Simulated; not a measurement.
# Hg2La2Cs2Se5, PBE with spin-orbit coupling: a self-consistent calculation at fixed positions

Program: an electronic-structure code (development build), plane waves with its own PAW datasets. The cell is a crystal's, with a point defect. It was generated, and needn't be a real material.

## Input

Lengths are in Å, energies in eV and positions fractional. Keys for the starting density, mixing and convergence are left out.

```yaml
crystal:
  lattice:
    - [4.41291, -0.018772, -0.012445]
    - [2.240004, -7.94903, -0.001946]
    - [0.032258, 0.006202, -11.407919]
  atoms:
    - { symbol: Hg, position: [0.478044, 0.052775, 0.751898] }
    - { symbol: Hg, position: [0.598854, 0.896522, 0.24907] }
    - { symbol: La, position: [0.015963, 0.018953, 0.013041] }
    - { symbol: La, position: [0.015207, 0.047171, 0.494224] }
    - { symbol: Cs, position: [0.818202, 0.5349, 0.745016] }
    - { symbol: Cs, position: [0.241615, 0.504651, 0.25108] }
    - { symbol: Se, position: [0.318717, 0.260924, 0.942511] }
    - { symbol: Se, position: [0.665861, 0.74108, 0.485147] }
    - { symbol: Se, position: [0.630652, 0.734459, 0.03644] }
    - { symbol: Se, position: [0.051785, 0.842828, 0.76478] }
    - { symbol: Se, position: [0.896421, 0.10829, 0.269595] }
kpoints:
  mp_grid: { grid: [4, 3, 2], shift: [0.0, 0.5, 0.0] }
magnetization:
  noncollinear: true
  spin_orbit: true
scf:
  occupations: { method: fermi_dirac }
hamiltonian:
  pseudopotentials: { kind: paw_fr }
  xc: pbe
total_charge: 2
basis:
  ecutwfc: 420
```

## Result

- Free energy: -78939.9969 eV per cell, -7176.3634 eV per atom (its zero depends on the PAW datasets)
- Energy extrapolated to zero smearing: -78939.9464 eV per cell
- Valence electrons: 158
- k-points at the start of the run: 14
- Spin: spinor wavefunctions, with every site's spin moment under 0.01 μB

Electrons near each atom are the smooth valence density's integral over a sphere (radii in Å: Hg 1.40, La 1.40, Cs 1.40, Se 1.40). The spheres may overlap, only waves up to 11 Å⁻¹ are summed, and the values aren't ionic charges.

| Atom | Electrons |
|---|---|
| Hg 1 | 18.49 |
| Hg 2 | 18.54 |
| La 3 | 8.10 |
| La 4 | 8.11 |
| Cs 5 | 6.68 |
| Cs 6 | 6.66 |
| Se 7 | 14.92 |
| Se 8 | 14.77 |
| Se 9 | 14.82 |
| Se 10 | 14.89 |
| Se 11 | 15.16 |

Long-wave Fourier components of the smooth valence density, as its integral over the cell times exp(-iG·r), in electrons:

| h k l | d, Å | Re | Im |
|---|---|---|---|
| 0 0 1 | 11.408 | 13.9 | -0.61 |
| 0 1 0 | 7.939 | 51.9 | 21.7 |
| 0 1 -1 | 6.520 | -5.07 | -9.34 |
| 0 1 1 | 6.513 | 2.37 | -12.0 |
| 0 0 2 | 5.704 | -22.0 | 11.2 |
| 0 1 -2 | 4.635 | -37.1 | 0.42 |
| 0 1 2 | 4.630 | -11.5 | 7.63 |
| 1 1 0 | 4.261 | -29.6 | -3.26 |
| 1 0 0 | 4.242 | -11.5 | 17.9 |
| 1 1 1 | 3.998 | -16.9 | -1.61 |
| 1 1 -1 | 3.985 | -0.38 | 12.0 |
| 1 0 1 | 3.984 | 13.3 | -13.2 |
| 0 2 0 | 3.970 | -4.62 | -4.45 |
| 1 0 -1 | 3.969 | -28.2 | -15.1 |

This state isn't known to be the ground state.
